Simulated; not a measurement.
# Si2TmPd2, PBE: a self-consistent calculation at fixed positions

Program: an electronic-structure code (development build), plane waves with its own PAW datasets. The cell is a known structure type with other elements put in, then strained and with its atoms displaced. It was generated, and needn't be a real material.

## Input

Lengths are in Å, energies in eV and positions fractional. Keys for the starting density, mixing and convergence are left out.

```yaml
crystal:
  lattice:
    - [-0.007913, 4.178553, 0.069747]
    - [4.455435, -0.007913, -0.014161]
    - [2.240287, 2.003924, -4.896935]
  atoms:
    - { symbol: Si, position: [0.369511, 0.472018, 0.218992] }
    - { symbol: Si, position: [0.642202, 0.662869, 0.751645] }
    - { symbol: Tm, position: [0.987055, 0.015203, 0.015063] }
    - { symbol: Pd, position: [0.775817, 0.278804, 0.499538] }
    - { symbol: Pd, position: [0.275566, 0.651944, 0.538773] }
kpoints:
  mp_grid: { grid: [5, 5, 4], shift: [0.5, 0.0, 0.5] }
magnetization:
  spin_polarized: false
scf:
  occupations: { method: fermi_dirac }
  lower_state_search: "off"
hamiltonian:
  pseudopotentials: { kind: paw }
  xc: pbe
basis:
  ecutwfc: 420
```

## Result

- Free energy: -28131.8966 eV per cell, -5626.3793 eV per atom (its zero depends on the PAW datasets)
- Energy extrapolated to zero smearing: -28131.6808 eV per cell
- Valence electrons: 67
- k-points at the start of the run: 50
- Spin: not polarised

Electrons near each atom are the smooth valence density's integral over a sphere (radii in Å: Si 1.40, Tm 1.40, Pd 1.40). The spheres may overlap, only waves up to 11 Å⁻¹ are summed, and the values aren't ionic charges.

| Atom | Electrons |
|---|---|
| Si 1 | 3.73 |
| Si 2 | 3.69 |
| Tm 3 | 20.80 |
| Pd 4 | 17.48 |
| Pd 5 | 17.65 |

Long-wave Fourier components of the smooth valence density, as its integral over the cell times exp(-iG·r), in electrons:

| h k l | d, Å | Re | Im |
|---|---|---|---|
| 0 0 1 | 4.923 | -9.99 | 1.83 |
| 0 1 1 | 4.069 | 23.0 | -1.82 |
| 0 1 0 | 4.049 | 4.41 | -2.74 |
| 1 0 0 | 3.892 | 15.4 | 1.54 |
| 1 0 1 | 3.800 | 17.9 | -1.32 |
| 1 -1 0 | 3.053 | -2.54 | 11.7 |
| 1 1 1 | 3.042 | -4.77 | -1.07 |
| 0 1 2 | 2.651 | 11.8 | -4.27 |
| 0 1 -1 | 2.634 | 24.7 | 3.13 |
| 1 -1 -1 | 2.628 | 33.0 | -1.34 |
| 1 0 -1 | 2.623 | 12.6 | 2.59 |
| 1 1 0 | 2.611 | 33.5 | 0.75 |
| 1 1 2 | 2.565 | 33.7 | -6.58 |
| 1 -1 1 | 2.562 | 29.9 | -7.00 |

This state isn't known to be the ground state.
